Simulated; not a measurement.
# Os2Ga4, a composed functional: a self-consistent calculation at fixed positions

Program: an electronic-structure code (development build), plane waves with its own PAW datasets. The cell is a known structure type with other elements put in, at an estimated volume. It was generated, and needn't be a real material.

## Input

Lengths are in Å, energies in eV and positions fractional. Keys for the starting density, mixing and convergence are left out.

```yaml
crystal:
  lattice:
    - [5.80947, 0.0, 0.0]
    - [0.0, 3.562083, 0.0]
    - [0.0, 0.0, 5.080186]
  atoms:
    - { symbol: Os, position: [0.25, 0.25, 0.1535] }
    - { symbol: Os, position: [0.75, 0.75, 0.8465] }
    - { symbol: Ga, position: [0.058, 0.25, 0.632] }
    - { symbol: Ga, position: [0.442, 0.25, 0.632] }
    - { symbol: Ga, position: [0.558, 0.75, 0.368] }
    - { symbol: Ga, position: [0.942, 0.75, 0.368] }
kpoints:
  mp_grid: { grid: [3, 5, 4], shift: [0.0, 0.5, 0.0] }
magnetization:
  spin_polarized: false
scf:
  occupations: { method: fermi_dirac }
  lower_state_search: "off"
hamiltonian:
  pseudopotentials: { kind: paw }
  xc: { exchange: r2scan, correlation: pbe }
basis:
  ecutwfc: 500
```

## Result

- Free energy: -37945.7821 eV per cell, -6324.2970 eV per atom (its zero depends on the PAW datasets)
- Energy extrapolated to zero smearing: -37945.7473 eV per cell
- Valence electrons: 84
- k-points at the start of the run: 18
- Spin: not polarised

Electrons near each atom are the smooth valence density's integral over a sphere (radii in Å: Os 1.40, Ga 1.40). The spheres may overlap, only waves up to 11 Å⁻¹ are summed, and the values aren't ionic charges.

| Atom | Electrons |
|---|---|
| Os 1 | 14.51 |
| Os 2 | 14.51 |
| Ga 3 | 12.51 |
| Ga 4 | 12.51 |
| Ga 5 | 12.51 |
| Ga 6 | 12.51 |

Long-wave Fourier components of the smooth valence density, as its integral over the cell times exp(-iG·r), in electrons:

| h k l | d, Å | Re | Im |
|---|---|---|---|
| 0 0 1 | 5.080 | -15.4 | 0.00 |
| 1 0 1 | 3.824 | -7.67 | 0.00 |
| 1 0 -1 | 3.824 | 7.67 | 0.00 |
| 1 1 0 | 3.037 | -31.4 | 0.00 |
| 1 -1 0 | 3.037 | 31.4 | 0.00 |
| 0 1 1 | 2.917 | 11.8 | 0.00 |
| 0 1 -1 | 2.917 | -11.8 | 0.00 |
| 2 0 0 | 2.905 | 9.10 | 0.00 |
| 1 1 1 | 2.607 | -0.52 | 0.00 |
| 1 1 -1 | 2.607 | -0.52 | 0.00 |
| 1 -1 1 | 2.607 | 0.52 | 0.00 |
| 1 -1 -1 | 2.607 | 0.52 | 0.00 |
| 0 0 2 | 2.540 | -8.42 | 0.00 |
| 2 0 1 | 2.522 | -24.8 | 0.00 |

This state isn't known to be the ground state.
